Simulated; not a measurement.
# ErRu2B2, PBE: a self-consistent calculation at fixed positions

Program: an electronic-structure code (development build), plane waves with its own PAW datasets. The cell is a known structure type with other elements put in, at an estimated volume. It was generated, and needn't be a real material.

## Input

Lengths are in Å, energies in eV and positions fractional. Keys for the starting density, mixing and convergence are left out.

```yaml
crystal:
  lattice:
    - [0.0, 3.61944, 0.0]
    - [3.61944, 0.0, 0.0]
    - [1.80972, 1.80972, -4.533176]
  atoms:
    - { symbol: Er, position: [0.0, 0.0, 0.0], spin: 3.0 }
    - { symbol: Ru, position: [0.75, 0.25, 0.5], spin: -2.0 }
    - { symbol: Ru, position: [0.25, 0.75, 0.5], spin: -2.0 }
    - { symbol: B, position: [0.3745, 0.3745, 0.251] }
    - { symbol: B, position: [0.6255, 0.6255, 0.749] }
kpoints:
  mp_grid: { grid: [5, 5, 4], shift: [0.0, 0.0, 0.5] }
magnetization:
  spin_polarized: true
scf:
  occupations: { method: gaussian, width: 0.0202 }
hamiltonian:
  pseudopotentials: { kind: paw }
  xc: pbe
basis:
  ecutwfc: 420
```

## Result

- Free energy: -24157.4900 eV per cell, -4831.4980 eV per atom (its zero depends on the PAW datasets)
- Energy extrapolated to zero smearing: -24157.4897 eV per cell
- Valence electrons: 60
- k-points at the start of the run: 50 (the crystal's symmetry wasn't imposed)
- Spin: collinear
- Total spin moment of the cell: about 2.6 μB

Electrons near each atom are the smooth valence density's integral over a sphere (radii in Å: Er 1.40, Ru 1.40, B 1.15). The spheres may overlap, only waves up to 11 Å⁻¹ are summed, and the values aren't ionic charges. The spin moments are the program's own, from other spheres that don't overlap.

| Atom | Electrons | Spin moment, μB |
|---|---|---|
| Er 1 | 20.19 | 2.70 |
| Ru 2 | 15.97 | -0.07 |
| Ru 3 | 15.97 | -0.07 |
| B 4 | 3.17 | 0.00 |
| B 5 | 3.17 | 0.00 |

Long-wave Fourier components of the smooth valence density, as the integral over the cell of the density times exp(-iG·r), in electrons:

| h k l | d, Å | Re | Im |
|---|---|---|---|
| 0 0 1 | 4.533 | -7.56 | 0.00 |
| 0 1 0 | 3.361 | 13.2 | 0.00 |
| 1 0 0 | 3.361 | 13.2 | 0.00 |
| 0 1 1 | 3.361 | 13.2 | 0.00 |
| 1 0 1 | 3.361 | 13.2 | 0.00 |
| 1 1 1 | 2.559 | -1.41 | 0.00 |
| 1 -1 0 | 2.559 | -1.41 | 0.00 |
| 0 1 -1 | 2.320 | 13.0 | 0.00 |
| 1 0 -1 | 2.320 | 13.0 | 0.00 |
| 0 1 2 | 2.320 | 13.0 | 0.00 |
| 1 0 2 | 2.320 | 13.0 | 0.00 |
| 0 0 2 | 2.267 | 23.8 | 0.00 |
| 1 1 0 | 2.229 | 25.0 | 0.00 |
| 1 -1 1 | 2.229 | 25.0 | 0.00 |

A later search on this cell and these settings reached a state 4.8 meV per atom lower, so the state above isn't the ground state. An open f shell has many self-consistent states, and a run often ends in a higher one.
